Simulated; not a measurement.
# N2Zn2O8, PBE: a self-consistent calculation at fixed positions

Program: an electronic-structure code (development build), plane waves with its own PAW datasets. The cell is a known structure type with other elements put in, at an estimated volume. It was generated, and needn't be a real material.

## Input

Lengths are in Å, energies in eV and positions fractional. Keys for the starting density, mixing and convergence are left out.

```yaml
crystal:
  lattice:
    - [4.502588, 0.0, 0.0]
    - [0.0, 5.49933, 0.0]
    - [-0.025474, 0.0, 4.692285]
  atoms:
    - { symbol: "N", position: [0.0, 0.8119, 0.25] }
    - { symbol: "N", position: [0.0, 0.1881, 0.75] }
    - { symbol: Zn, position: [0.5, 0.69182, 0.75] }
    - { symbol: Zn, position: [0.5, 0.30818, 0.25] }
    - { symbol: O, position: [0.2538, 0.6236, 0.4014] }
    - { symbol: O, position: [0.7462, 0.6236, 0.0986] }
    - { symbol: O, position: [0.7462, 0.3764, 0.5986] }
    - { symbol: O, position: [0.2538, 0.3764, 0.9014] }
    - { symbol: O, position: [0.7835, 0.895, 0.5603] }
    - { symbol: O, position: [0.2165, 0.895, 0.9397] }
    - { symbol: O, position: [0.2165, 0.105, 0.4397] }
    - { symbol: O, position: [0.7835, 0.105, 0.0603] }
kpoints:
  mp_grid: { grid: [4, 4, 4], shift: [0.0, 0.0, 0.5] }
magnetization:
  spin_polarized: false
scf:
  occupations: { method: fermi_dirac }
  lower_state_search: "off"
hamiltonian:
  pseudopotentials: { kind: paw }
  xc: pbe
total_charge: 2
basis:
  ecutwfc: 420
```

## Result

- Free energy: -11924.8593 eV per cell, -993.7383 eV per atom (its zero depends on the PAW datasets)
- Energy extrapolated to zero smearing: -11924.6258 eV per cell
- Valence electrons: 80
- k-points at the start of the run: 24
- Spin: not polarised

Electrons near each atom are the smooth valence density's integral over a sphere (radii in Å: N 1.02, Zn 1.40, O 0.95). The spheres may overlap, only waves up to 11 Å⁻¹ are summed, and the values aren't ionic charges.

| Atom | Electrons |
|---|---|
| N 1 | 4.25 |
| N 2 | 4.25 |
| Zn 3 | 11.74 |
| Zn 4 | 11.74 |
| O 5 | 5.33 |
| O 6 | 5.33 |
| O 7 | 5.33 |
| O 8 | 5.33 |
| O 9 | 5.26 |
| O 10 | 5.26 |
| O 11 | 5.26 |
| O 12 | 5.26 |

Long-wave Fourier components of the smooth valence density, as its integral over the cell times exp(-iG·r), in electrons:

| h k l | d, Å | Re | Im |
|---|---|---|---|
| 0 1 0 | 5.499 | -2.64 | 0.00 |
| 1 0 0 | 4.503 | -8.11 | 0.00 |
| 0 1 1 | 3.570 | -7.25 | 0.00 |
| 0 1 -1 | 3.570 | 7.25 | 0.00 |
| 1 1 0 | 3.484 | 12.1 | 0.00 |
| 1 -1 0 | 3.484 | 12.1 | 0.00 |
| 1 1 -1 | 2.803 | -19.2 | 0.00 |
| 1 -1 -1 | 2.803 | 19.2 | 0.00 |
| 1 1 1 | 2.792 | 18.6 | 0.00 |
| 1 -1 1 | 2.792 | -18.6 | 0.00 |
| 0 2 0 | 2.750 | -11.3 | 0.00 |
| 0 2 1 | 2.372 | -0.24 | 0.00 |
| 0 2 -1 | 2.372 | 0.24 | 0.00 |
| 1 2 0 | 2.347 | 8.39 | 0.00 |

This state isn't known to be the ground state.
